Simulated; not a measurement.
# Pb2Ag2Br2O2, PBEsol: a self-consistent calculation at fixed positions

Program: an electronic-structure code (development build), plane waves with its own PAW datasets. The cell is strained, with displaced atoms. It was generated, and needn't be a real material.

## Input

Lengths are in Å, energies in eV and positions fractional. Keys for the starting density, mixing and convergence are left out.

```yaml
crystal:
  lattice:
    - [3.881867, -0.003883, -0.001118]
    - [-0.003883, 3.874205, 0.00089]
    - [-0.00311, 0.002475, 10.730864]
  atoms:
    - { symbol: Pb, position: [0.255574, 0.220435, 0.901938] }
    - { symbol: Pb, position: [0.737569, 0.761009, 0.116309] }
    - { symbol: Ag, position: [0.241227, 0.261342, 0.331886] }
    - { symbol: Ag, position: [0.791125, 0.727718, 0.666863] }
    - { symbol: Br, position: [0.251531, 0.283125, 0.598962] }
    - { symbol: Br, position: [0.757912, 0.771874, 0.399465] }
    - { symbol: O, position: [0.750783, 0.251368, 0.996112] }
    - { symbol: O, position: [0.250423, 0.706938, 0.99937] }
kpoints:
  mp_grid: { grid: [5, 5, 2], shift: [0.0, 0.5, 0.0] }
magnetization:
  spin_polarized: false
scf:
  occupations: { method: fermi_dirac }
  lower_state_search: "off"
hamiltonian:
  pseudopotentials: { kind: paw }
  xc: pbesol
basis:
  ecutwfc: 420
```

## Result

- Free energy: -45147.3172 eV per cell, -5643.4146 eV per atom (its zero depends on the PAW datasets)
- Energy extrapolated to zero smearing: -45147.3127 eV per cell
- Valence electrons: 92
- k-points at the start of the run: 26
- Spin: not polarised

Electrons near each atom are the smooth valence density's integral over a sphere (radii in Å: Pb 1.40, Ag 1.40, Br 1.40, O 0.95). The spheres may overlap, only waves up to 11 Å⁻¹ are summed, and the values aren't ionic charges.

| Atom | Electrons |
|---|---|
| Pb 1 | 12.20 |
| Pb 2 | 12.03 |
| Ag 3 | 17.89 |
| Ag 4 | 17.90 |
| Br 5 | 6.11 |
| Br 6 | 6.10 |
| O 7 | 5.67 |
| O 8 | 5.67 |

Long-wave Fourier components of the smooth valence density, as its integral over the cell times exp(-iG·r), in electrons:

| h k l | d, Å | Re | Im |
|---|---|---|---|
| 0 0 1 | 10.731 | 3.59 | -1.10 |
| 0 0 2 | 5.365 | 2.49 | -0.32 |
| 1 0 0 | 3.882 | 3.71 | -0.51 |
| 0 1 0 | 3.874 | -2.42 | -0.11 |
| 1 0 -1 | 3.651 | 5.61 | -3.12 |
| 1 0 1 | 3.650 | -11.8 | 2.13 |
| 0 1 1 | 3.644 | -6.78 | -1.82 |
| 0 1 -1 | 3.643 | 11.1 | 0.29 |
| 0 0 3 | 3.577 | 32.7 | 2.13 |
| 1 0 -2 | 3.146 | -33.4 | 0.34 |
| 1 0 2 | 3.144 | 29.1 | -3.16 |
| 0 1 2 | 3.142 | 32.4 | 0.98 |
| 0 1 -2 | 3.140 | -31.3 | -4.32 |
| 1 -1 0 | 2.745 | 32.3 | -1.82 |

This state isn't known to be the ground state.
